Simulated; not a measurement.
# B2Ni6Li2, a composed functional: a self-consistent calculation at fixed positions

Program: an electronic-structure code (development build), plane waves with its own PAW datasets. The cell is a known structure type with other elements put in, at an estimated volume. It was generated, and needn't be a real material.

## Input

Lengths are in Å, energies in eV and positions fractional. Keys for the starting density, mixing and convergence are left out.

```yaml
crystal:
  lattice:
    - [2.468694, 4.275901, 0.0]
    - [-2.468694, 4.275901, 0.0]
    - [0.0, 0.0, 4.899113]
  atoms:
    - { symbol: B, position: [0.3333, 0.3334, 0.5] }
    - { symbol: B, position: [0.6666, 0.6667, 0.5] }
    - { symbol: Ni, position: [0.5, 0.5, 0.2422] }
    - { symbol: Ni, position: [0.5, 0.0, 0.2422] }
    - { symbol: Ni, position: [0.0, 0.5, 0.2422] }
    - { symbol: Ni, position: [0.0, 0.5, 0.7578] }
    - { symbol: Ni, position: [0.5, 0.0, 0.7578] }
    - { symbol: Ni, position: [0.5, 0.5, 0.7578] }
    - { symbol: Li, position: [0.0, 0.0, 0.0] }
    - { symbol: Li, position: [0.0, 0.0, 0.5] }
kpoints:
  mp_grid: { grid: [4, 4, 4], shift: [0.0, 0.0, 0.0] }
magnetization:
  spin_polarized: false
scf:
  occupations: { method: fermi_dirac }
  lower_state_search: "off"
hamiltonian:
  pseudopotentials: { kind: paw }
  xc: { exchange: r2scan, correlation: pbe }
basis:
  ecutwfc: 500
```

## Result

- Free energy: -35792.8052 eV per cell, -3579.2805 eV per atom (its zero depends on the PAW datasets)
- Energy extrapolated to zero smearing: -35792.7543 eV per cell
- Valence electrons: 120
- k-points at the start of the run: 21
- Spin: not polarised

Electrons near each atom are the smooth valence density's integral over a sphere (radii in Å: B 1.15, Ni 1.38, Li 1.40). The spheres may overlap, only waves up to 11 Å⁻¹ are summed, and the values aren't ionic charges.

| Atom | Electrons |
|---|---|
| B 1 | 3.74 |
| B 2 | 3.74 |
| Ni 3 | 18.33 |
| Ni 4 | 18.33 |
| Ni 5 | 18.33 |
| Ni 6 | 18.33 |
| Ni 7 | 18.33 |
| Ni 8 | 18.33 |
| Li 9 | 2.83 |
| Li 10 | 2.74 |

Long-wave Fourier components of the smooth valence density, as its integral over the cell times exp(-iG·r), in electrons:

| h k l | d, Å | Re | Im |
|---|---|---|---|
| 0 0 1 | 4.899 | 0.19 | 0.00 |
| 0 1 0 | 4.276 | -28.7 | 0.00 |
| 1 0 0 | 4.276 | -28.7 | 0.00 |
| 1 1 0 | 4.276 | -28.7 | 0.00 |
| 0 1 1 | 3.221 | 0.25 | 0.00 |
| 0 1 -1 | 3.221 | 0.25 | 0.00 |
| 1 0 1 | 3.221 | 0.25 | 0.00 |
| 1 0 -1 | 3.221 | 0.25 | 0.00 |
| 1 1 1 | 3.221 | 0.25 | 0.00 |
| 1 1 -1 | 3.221 | 0.25 | 0.00 |
| 1 -1 0 | 2.469 | -19.2 | 0.00 |
| 1 2 0 | 2.469 | -19.2 | 0.00 |
| 2 1 0 | 2.469 | -19.2 | 0.00 |
| 0 0 2 | 2.450 | -67.3 | 0.00 |

This state isn't known to be the ground state.
